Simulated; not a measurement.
# Ca4Te4, PBE: a self-consistent calculation at fixed positions

Program: an electronic-structure code (development build), plane waves with its own PAW datasets. The cell is a slab in vacuum. It was generated, and needn't be a real material.

## Input

Lengths are in Å, energies in eV and positions fractional. Keys for the starting density, mixing and convergence are left out.

```yaml
crystal:
  lattice:
    - [4.441939, 0.0, 0.0]
    - [2.156495, 3.819973, 0.0]
    - [0.0, 0.0, 27.19227]
  atoms:
    - { symbol: Ca, position: [0.335296, 0.126826, 0.103742] }
    - { symbol: Ca, position: [0.584116, 0.566464, 0.228312] }
    - { symbol: Ca, position: [0.928412, 0.834444, 0.372767] }
    - { symbol: Ca, position: [0.349557, 0.166183, 0.523418] }
    - { symbol: Te, position: [0.586242, 0.535415, 0.028903] }
    - { symbol: Te, position: [0.954324, 0.842325, 0.187917] }
    - { symbol: Te, position: [0.290674, 0.181339, 0.318534] }
    - { symbol: Te, position: [0.614649, 0.45564, 0.447267] }
kpoints:
  mp_grid: { grid: [5, 5, 1], shift: [0.5, 0.0, 0.0] }
magnetization:
  spin_polarized: false
scf:
  occupations: { method: fermi_dirac }
  lower_state_search: "off"
hamiltonian:
  pseudopotentials: { kind: paw }
  xc: pbe
basis:
  ecutwfc: 420
```

## Result

- Free energy: -35195.6435 eV per cell, -4399.4554 eV per atom (its zero depends on the PAW datasets)
- Energy extrapolated to zero smearing: -35195.5752 eV per cell
- Valence electrons: 104
- k-points at the start of the run: 13
- Spin: not polarised

Electrons near each atom are the smooth valence density's integral over a sphere (radii in Å: Ca 1.40, Te 1.40). The spheres may overlap, only waves up to 11 Å⁻¹ are summed, and the values aren't ionic charges.

| Atom | Electrons |
|---|---|
| Ca 1 | 8.34 |
| Ca 2 | 8.59 |
| Ca 3 | 8.50 |
| Ca 4 | 8.31 |
| Te 5 | 13.99 |
| Te 6 | 14.37 |
| Te 7 | 14.26 |
| Te 8 | 14.18 |

Long-wave Fourier components of the smooth valence density, as its integral over the cell times exp(-iG·r), in electrons:

| h k l | d, Å | Re | Im |
|---|---|---|---|
| 0 0 1 | 27.192 | -7.41 | -58.6 |
| 0 0 2 | 13.596 | 7.80 | 0.06 |
| 0 0 3 | 9.064 | -3.19 | -12.8 |
| 0 0 4 | 6.798 | 10.7 | -0.49 |
| 0 0 5 | 5.439 | 6.96 | -5.65 |
| 0 0 6 | 4.532 | 15.0 | -15.0 |
| 0 0 7 | 3.885 | -7.50 | -20.9 |
| 1 0 0 | 3.868 | -17.3 | 0.80 |
| 1 0 1 | 3.830 | -0.78 | 3.60 |
| 1 0 -1 | 3.830 | 0.88 | 3.66 |
| 0 1 0 | 3.820 | -5.71 | -3.38 |
| 1 1 0 | 3.812 | 1.99 | -3.41 |
| 0 1 1 | 3.783 | 0.77 | 8.25 |
| 0 1 -1 | 3.783 | -6.42 | 14.8 |

This state isn't known to be the ground state.
